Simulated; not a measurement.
# Cs2H6B6, r2SCAN: a self-consistent calculation at fixed positions

Program: an electronic-structure code (development build), plane waves with its own PAW datasets. The cell is a known structure type with other elements put in, at an estimated volume, with no exact symmetry. It was generated, and needn't be a real material.

## Input

Lengths are in Å, energies in eV and positions fractional. Keys for the starting density, mixing and convergence are left out.

```yaml
crystal:
  lattice:
    - [0.01646534, 4.81820664, 4.67189314]
    - [4.75448634, -0.03539377, 4.72375225]
    - [4.73959375, 4.85517316, -0.02050016]
  atoms:
    - { symbol: Cs, position: [0.252713, 0.245905, 0.253686] }
    - { symbol: Cs, position: [0.74777, 0.746656, 0.750088] }
    - { symbol: H, position: [0.760796, 0.251012, 0.238844] }
    - { symbol: H, position: [0.236482, 0.753244, 0.249687] }
    - { symbol: H, position: [0.247729, 0.757857, 0.75332] }
    - { symbol: H, position: [0.757337, 0.23964, 0.755944] }
    - { symbol: H, position: [0.254261, 0.238766, 0.747958] }
    - { symbol: H, position: [0.754857, 0.760243, 0.249951] }
    - { symbol: B, position: [0.871924, 0.12715, 0.12553] }
    - { symbol: B, position: [0.1315, 0.864458, 0.12152] }
    - { symbol: B, position: [0.132992, 0.873299, 0.870356] }
    - { symbol: B, position: [0.872688, 0.121189, 0.867948] }
    - { symbol: B, position: [0.122044, 0.127025, 0.877056] }
    - { symbol: B, position: [0.873821, 0.87176, 0.135727] }
kpoints:
  mp_grid: { grid: [4, 3, 3], shift: [0.0, 0.5, 0.5] }
magnetization:
  spin_polarized: false
scf:
  occupations: { method: fermi_dirac, width: 0.0202 }
  lower_state_search: "off"
hamiltonian:
  pseudopotentials: { kind: paw }
  xc: r2scan
basis:
  ecutwfc: 500
```

## Result

- Free energy: -12411.1725 eV per cell, -886.5123 eV per atom (its zero depends on the PAW datasets)
- Energy extrapolated to zero smearing: -12411.1725 eV per cell
- Valence electrons: 42
- k-points at the start of the run: 19
- Spin: not polarised

Electrons near each atom are the smooth valence density's integral over a sphere (radii in Å: Cs 1.40, H 0.66, B 1.15). The spheres may overlap, only waves up to 11 Å⁻¹ are summed, and the values aren't ionic charges.

| Atom | Electrons |
|---|---|
| Cs 1 | 6.68 |
| Cs 2 | 6.68 |
| H 3 | 0.84 |
| H 4 | 0.83 |
| H 5 | 0.87 |
| H 6 | 0.86 |
| H 7 | 0.83 |
| H 8 | 0.88 |
| B 9 | 3.75 |
| B 10 | 3.76 |
| B 11 | 3.81 |
| B 12 | 3.66 |
| B 13 | 3.78 |
| B 14 | 3.83 |

Long-wave Fourier components of the smooth valence density, as its integral over the cell times exp(-iG·r), in electrons:

| h k l | d, Å | Re | Im |
|---|---|---|---|
| 0 1 0 | 5.543 | 10.5 | 0.16 |
| 0 0 1 | 5.519 | 10.2 | 0.02 |
| 1 1 1 | 5.488 | 11.0 | 0.12 |
| 1 0 0 | 5.463 | 10.2 | -0.05 |
| 1 0 1 | 4.854 | -0.46 | -0.03 |
| 0 1 1 | 4.739 | -0.42 | 0.09 |
| 1 1 0 | 4.708 | -0.33 | -0.14 |
| 0 1 -1 | 3.405 | 9.06 | 0.07 |
| 1 1 2 | 3.392 | 9.12 | -0.29 |
| 1 -1 0 | 3.390 | 8.95 | -0.18 |
| 2 1 1 | 3.354 | 9.01 | -0.09 |
| 1 2 1 | 3.351 | 9.00 | 0.82 |
| 1 0 -1 | 3.329 | 8.70 | 0.10 |
| 1 -1 1 | 2.926 | 1.38 | 0.00 |

This state isn't known to be the ground state.
